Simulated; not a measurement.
# Si6Cl3, r2SCAN: a self-consistent calculation at fixed positions

Program: an electronic-structure code (development build), plane waves with its own PAW datasets. The cell is a known structure type with other elements put in, at an estimated volume. It was generated, and needn't be a real material.

## Input

Lengths are in Å, energies in eV and positions fractional. Keys for the starting density, mixing and convergence are left out.

```yaml
crystal:
  lattice:
    - [2.541317, 4.401688, 0.0]
    - [-2.541317, 4.401688, 0.0]
    - [0.0, 0.0, 6.979583]
  atoms:
    - { symbol: Si, position: [0.16667, 0.16663, 0.5] }
    - { symbol: Si, position: [0.83337, 0.3333, 0.83333] }
    - { symbol: Si, position: [0.6667, 0.16667, 0.16667] }
    - { symbol: Si, position: [0.83333, 0.83337, 0.5] }
    - { symbol: Si, position: [0.16663, 0.6667, 0.83333] }
    - { symbol: Si, position: [0.3333, 0.83333, 0.16667] }
    - { symbol: Cl, position: [0.5, 0.5, 0.5] }
    - { symbol: Cl, position: [0.5, 0.0, 0.83333] }
    - { symbol: Cl, position: [0.0, 0.5, 0.16667] }
kpoints:
  mp_grid: { grid: [4, 4, 3], shift: [0.0, 0.0, 0.0] }
magnetization:
  spin_polarized: false
scf:
  occupations: { method: fermi_dirac }
  lower_state_search: "off"
hamiltonian:
  pseudopotentials: { kind: paw }
  xc: r2scan
basis:
  ecutwfc: 500
```

## Result

- Free energy: -7077.9843 eV per cell, -786.4427 eV per atom (its zero depends on the PAW datasets)
- Energy extrapolated to zero smearing: -7077.9056 eV per cell
- Valence electrons: 45
- k-points at the start of the run: 8
- Spin: not polarised

Electrons near each atom are the smooth valence density's integral over a sphere (radii in Å: Si 1.40, Cl 1.28). The spheres may overlap, only waves up to 11 Å⁻¹ are summed, and the values aren't ionic charges.

| Atom | Electrons |
|---|---|
| Si 1 | 2.92 |
| Si 2 | 2.92 |
| Si 3 | 2.92 |
| Si 4 | 2.92 |
| Si 5 | 2.92 |
| Si 6 | 2.92 |
| Cl 7 | 6.27 |
| Cl 8 | 6.27 |
| Cl 9 | 6.27 |

Long-wave Fourier components of the smooth valence density, as its integral over the cell times exp(-iG·r), in electrons:

| h k l | d, Å | Re | Im |
|---|---|---|---|
| 1 1 0 | 4.402 | -2.85 | 0.00 |
| 0 1 0 | 4.402 | -2.85 | 0.00 |
| 1 0 0 | 4.402 | -2.85 | 0.00 |
| 1 1 1 | 3.723 | -5.44 | 0.00 |
| 1 1 -1 | 3.723 | -5.44 | 0.00 |
| 0 1 1 | 3.723 | 2.72 | 4.71 |
| 0 1 -1 | 3.723 | 2.72 | -4.71 |
| 1 0 1 | 3.723 | 2.72 | -4.71 |
| 1 0 -1 | 3.723 | 2.72 | 4.71 |
| 1 1 2 | 2.735 | 4.79 | 0.00 |
| 1 1 -2 | 2.735 | 4.79 | 0.00 |
| 0 1 2 | 2.735 | -2.40 | 4.15 |
| 0 1 -2 | 2.735 | -2.40 | -4.15 |
| 1 0 2 | 2.735 | -2.40 | -4.15 |

This state isn't known to be the ground state.
